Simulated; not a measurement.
# GeRu, PBE: a self-consistent calculation at fixed positions

Program: an electronic-structure code (development build), plane waves with its own PAW datasets. The cell is a known structure type with other elements put in, then strained and with its atoms displaced. It was generated, and needn't be a real material.

## Input

Lengths are in Å, energies in eV and positions fractional. Keys for the starting density, mixing and convergence are left out.

```yaml
crystal:
  lattice:
    - [3.020121, -0.0113, -0.04445]
    - [-0.0113, 2.913124, -0.068212]
    - [-0.04445, -0.068212, 2.823783]
  atoms:
    - { symbol: Ge, position: [0.49566, 0.576059, 0.444815] }
    - { symbol: Ru, position: [0.96229, 0.985617, 0.950001] }
kpoints:
  mp_grid: { grid: [6, 6, 6], shift: [0.5, 0.5, 0.0] }
magnetization:
  spin_polarized: false
scf:
  occupations: { method: fermi_dirac }
  lower_state_search: "off"
hamiltonian:
  pseudopotentials: { kind: paw }
  xc: pbe
basis:
  ecutwfc: 420
```

## Result

- Free energy: -10173.3937 eV per cell, -5086.6968 eV per atom (its zero depends on the PAW datasets)
- Energy extrapolated to zero smearing: -10173.3874 eV per cell
- Valence electrons: 30
- k-points at the start of the run: 108
- Spin: not polarised

Electrons near each atom are the smooth valence density's integral over a sphere (radii in Å: Ge 1.40, Ru 1.40). The spheres may overlap, only waves up to 11 Å⁻¹ are summed, and the values aren't ionic charges.

| Atom | Electrons |
|---|---|
| Ge 1 | 13.83 |
| Ru 2 | 15.78 |

Long-wave Fourier components of the smooth valence density, as the integral over the cell of the density times exp(-iG·r), in electrons:

| h k l | d, Å | Re | Im |
|---|---|---|---|
| 1 0 0 | 3.019 | -0.18 | 2.06 |
| 0 1 0 | 2.910 | 0.98 | 5.29 |
| 0 0 1 | 2.820 | -0.06 | -0.34 |
| 1 -1 0 | 2.104 | 12.8 | 4.59 |
| 1 0 -1 | 2.093 | 13.4 | -2.85 |
| 1 1 0 | 2.086 | 12.6 | -1.28 |
| 0 1 -1 | 2.076 | 11.1 | -6.87 |
| 1 0 1 | 2.030 | 11.9 | 5.78 |
| 0 1 1 | 1.979 | 12.3 | 1.28 |
| 1 1 -1 | 1.724 | -0.13 | 4.65 |
| 1 -1 1 | 1.697 | -0.39 | -2.88 |
| 1 -1 -1 | 1.676 | -2.13 | -1.68 |
| 1 1 1 | 1.635 | -2.96 | 2.93 |
| 2 0 0 | 1.510 | 8.39 | 1.72 |

This state isn't known to be the ground state.
